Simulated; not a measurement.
# F6K2Ho, PBE: a self-consistent calculation at fixed positions

Program: an electronic-structure code (development build), plane waves with its own PAW datasets. The cell is a known structure type with other elements put in, then strained and with its atoms displaced. It was generated, and needn't be a real material.

## Input

Lengths are in Å, energies in eV and positions fractional. Keys for the starting density, mixing and convergence are left out.

```yaml
crystal:
  lattice:
    - [3.418343, 5.858411, 0.005351]
    - [-3.304862, 5.792893, 0.029959]
    - [-0.013759, 0.011399, 3.839952]
  atoms:
    - { symbol: F, position: [0.198219, 0.797851, 0.490679] }
    - { symbol: F, position: [0.78293, 0.997647, 0.525734] }
    - { symbol: F, position: [0.021101, 0.236196, 0.502453] }
    - { symbol: K, position: [0.291212, 0.345069, 0.511218] }
    - { symbol: K, position: [0.657606, 0.668486, 0.481603] }
    - { symbol: F, position: [0.66996, 0.357342, 0.946608] }
    - { symbol: F, position: [0.33924, 0.995702, 0.981035] }
    - { symbol: F, position: [0.034159, 0.634092, 0.958761] }
    - { symbol: Ho, position: [0.009941, 0.003669, 0.975095] }
kpoints:
  mp_grid: { grid: [3, 3, 5], shift: [0.5, 0.0, 0.0] }
magnetization:
  spin_polarized: false
scf:
  occupations: { method: fermi_dirac }
  lower_state_search: "off"
hamiltonian:
  pseudopotentials: { kind: paw }
  xc: pbe
basis:
  ecutwfc: 420
```

## Result

- Free energy: -19251.8766 eV per cell, -2139.0974 eV per atom (its zero depends on the PAW datasets)
- Energy extrapolated to zero smearing: -19251.4367 eV per cell
- Valence electrons: 81
- k-points at the start of the run: 23
- Spin: not polarised

Electrons near each atom are the smooth valence density's integral over a sphere (radii in Å: F 0.96, K 1.40, Ho 1.40). The spheres may overlap, only waves up to 11 Å⁻¹ are summed, and the values aren't ionic charges.

| Atom | Electrons |
|---|---|
| F 1 | 6.66 |
| F 2 | 6.63 |
| F 3 | 6.67 |
| K 4 | 7.89 |
| K 5 | 7.83 |
| F 6 | 6.61 |
| F 7 | 6.65 |
| F 8 | 6.62 |
| Ho 9 | 18.68 |

Long-wave Fourier components of the smooth valence density, as its integral over the cell times exp(-iG·r), in electrons:

| h k l | d, Å | Re | Im |
|---|---|---|---|
| 1 0 0 | 5.872 | 21.8 | -4.00 |
| 1 1 0 | 5.825 | 17.1 | -3.52 |
| 0 1 0 | 5.774 | 17.3 | -0.34 |
| 0 0 1 | 3.840 | 2.49 | 7.18 |
| 2 1 0 | 3.391 | 14.2 | 8.31 |
| 1 -1 0 | 3.361 | 12.8 | -4.10 |
| 1 2 0 | 3.334 | 13.0 | -4.16 |
| 1 0 -1 | 3.219 | 10.2 | -3.51 |
| 1 1 1 | 3.215 | 11.1 | 1.38 |
| 0 1 1 | 3.211 | 11.9 | 1.35 |
| 1 0 1 | 3.209 | 8.29 | 2.00 |
| 1 1 -1 | 3.197 | 14.7 | -4.28 |
| 0 1 -1 | 3.184 | 8.55 | -1.92 |
| 2 0 0 | 2.936 | 2.41 | -8.22 |

This state isn't known to be the ground state.
